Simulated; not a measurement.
# As2O8Gd2, a composed functional: a self-consistent calculation at fixed positions

Program: an electronic-structure code (development build), plane waves with its own PAW datasets. The cell is a known structure type with other elements put in, at an estimated volume. It was generated, and needn't be a real material.

## Input

Lengths are in Å, energies in eV and positions fractional. Keys for the starting density, mixing and convergence are left out.

```yaml
crystal:
  lattice:
    - [5.52937, 0.0, 0.0]
    - [0.0, 5.684226, 0.0]
    - [-0.621548, 0.0, 5.298956]
  atoms:
    - { symbol: As, position: [0.25, 0.3086, 0.0] }
    - { symbol: As, position: [0.75, 0.6914, 0.0] }
    - { symbol: O, position: [0.4943, 0.4363, 0.2708] }
    - { symbol: O, position: [0.0057, 0.4363, 0.7292] }
    - { symbol: O, position: [0.5057, 0.5637, 0.7292] }
    - { symbol: O, position: [0.9943, 0.5637, 0.2708] }
    - { symbol: O, position: [0.1031, 0.0862, 0.2539] }
    - { symbol: O, position: [0.3969, 0.0862, 0.7461] }
    - { symbol: O, position: [0.8969, 0.9138, 0.7461] }
    - { symbol: O, position: [0.6031, 0.9138, 0.2539] }
    - { symbol: Gd, position: [0.25, 0.7651, 0.5] }
    - { symbol: Gd, position: [0.75, 0.2349, 0.5] }
kpoints:
  mp_grid: { grid: [4, 3, 4], shift: [0.5, 0.5, 0.5] }
magnetization:
  spin_polarized: false
scf:
  occupations: { method: fermi_dirac }
  lower_state_search: "off"
hamiltonian:
  pseudopotentials: { kind: paw }
  xc: { exchange: { b88: 0.16, pbe: 0.84 }, correlation: lda }
basis:
  ecutwfc: 420
```

## Result

- Free energy: -33200.6815 eV per cell, -2766.7235 eV per atom (its zero depends on the PAW datasets)
- Energy extrapolated to zero smearing: -33200.2095 eV per cell
- Valence electrons: 114
- k-points at the start of the run: 16
- Spin: not polarised

Electrons near each atom are the smooth valence density's integral over a sphere (radii in Å: As 1.40, O 0.95, Gd 1.40). The spheres may overlap, only waves up to 11 Å⁻¹ are summed, and the values aren't ionic charges.

| Atom | Electrons |
|---|---|
| As 1 | 13.90 |
| As 2 | 13.90 |
| O 3 | 5.65 |
| O 4 | 5.65 |
| O 5 | 5.65 |
| O 6 | 5.65 |
| O 7 | 5.54 |
| O 8 | 5.54 |
| O 9 | 5.54 |
| O 10 | 5.54 |
| Gd 11 | 15.93 |
| Gd 12 | 15.93 |

Long-wave Fourier components of the smooth valence density, as the integral over the cell of the density times exp(-iG·r), in electrons:

| h k l | d, Å | Re | Im |
|---|---|---|---|
| 0 1 0 | 5.684 | -7.70 | 0.00 |
| 0 0 1 | 5.299 | -7.27 | 0.00 |
| 1 1 0 | 3.950 | -2.66 | 0.00 |
| 1 -1 0 | 3.950 | 2.66 | 0.00 |
| 0 1 1 | 3.876 | -8.37 | 0.00 |
| 0 1 -1 | 3.876 | -8.37 | 0.00 |
| 1 1 -1 | 3.302 | -41.1 | 0.00 |
| 1 -1 -1 | 3.302 | 41.1 | 0.00 |
| 1 1 1 | 3.047 | -39.8 | 0.00 |
| 1 -1 1 | 3.047 | 39.8 | 0.00 |
| 0 2 0 | 2.842 | -13.5 | 0.00 |
| 2 0 0 | 2.746 | -16.5 | 0.00 |
| 0 0 2 | 2.650 | 4.46 | 0.00 |
| 2 0 -1 | 2.563 | 12.6 | 0.00 |

A later search on this cell and these settings reached a state 1.1 meV per atom lower, so the state above isn't the ground state. Spin polarisation was switched off, and a magnetic state may lie much lower.
